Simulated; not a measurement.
# Sb4V2, PBE0: a self-consistent calculation at fixed positions

Program: an electronic-structure code (development build), plane waves with its own PAW datasets. The cell matches entry 8100157 of the Crystallography Open Database, at 1.033 times its volume per atom.

## Input

Lengths are in Å, energies in eV and positions fractional. Keys for the starting density, mixing and convergence are left out.

```yaml
crystal:
  lattice:
    - [-3.312177, 3.312177, 2.84864]
    - [3.312177, -3.312177, 2.84864]
    - [3.312177, 3.312177, -2.84864]
  atoms:
    - { symbol: Sb, position: [0.65568, 0.15568, 0.81136] }
    - { symbol: Sb, position: [0.15568, 0.34432, 0.5] }
    - { symbol: Sb, position: [0.34432, 0.84432, 0.18864] }
    - { symbol: Sb, position: [0.84432, 0.65568, 0.5] }
    - { symbol: V, position: [0.25, 0.25, 0.0] }
    - { symbol: V, position: [0.75, 0.75, 0.0] }
kpoints:
  mp_grid: { grid: [3, 3, 2], shift: [0, 0, 0] }
magnetization:
  spin_polarized: false
scf:
  occupations: { method: fermi_dirac, width: 0.0593 }
hamiltonian:
  pseudopotentials: { kind: paw }
  xc: pbe0
basis:
  ecutwfc: 420
```

## Result

The hybrid ran on the mesh above. Its free energy and density were then corrected to a 4×4×4 mesh, by adding the change that a PBE run showed between the two meshes.

- Free energy: -31774.5128 eV per cell, -5295.7521 eV per atom (its zero depends on the PAW datasets)
- Valence electrons: 86
- k-points at the start of the run: 8
- Spin: not polarised

Electrons near each atom are the smooth valence density's integral over a sphere (radii in Å: Sb 1.40, V 1.40). The spheres may overlap, only waves up to 11 Å⁻¹ are summed, and the values aren't ionic charges.

| Atom | Electrons |
|---|---|
| Sb 1 | 13.11 |
| Sb 2 | 13.12 |
| Sb 3 | 13.11 |
| Sb 4 | 13.12 |
| V 5 | 12.08 |
| V 6 | 12.08 |

Long-wave Fourier components of the smooth valence density, as its integral over the cell times exp(-iG·r), in electrons:

| h k l | d, Å | Re | Im |
|---|---|---|---|
| 0 0 1 | 4.684 | 6.58 | 0.00 |
| 1 -1 0 | 4.684 | 6.59 | 0.00 |
| 1 -1 1 | 3.312 | 3.43 | 0.00 |
| 1 -1 -1 | 3.312 | 3.43 | 0.00 |
| 1 1 -1 | 2.849 | 17.9 | 0.00 |
| 0 1 1 | 2.628 | 24.2 | 0.00 |
| 0 1 -2 | 2.628 | -24.2 | 0.00 |
| 1 0 1 | 2.628 | -24.2 | 0.00 |
| 1 0 -2 | 2.628 | 24.2 | 0.00 |
| 1 -2 1 | 2.628 | 24.2 | 0.00 |
| 2 -1 0 | 2.628 | 24.2 | 0.00 |
| 2 -1 -1 | 2.628 | -24.2 | 0.00 |
| 1 -2 0 | 2.628 | -24.2 | 0.00 |
| 1 1 0 | 2.434 | -23.0 | 0.00 |

This state isn't known to be the ground state.
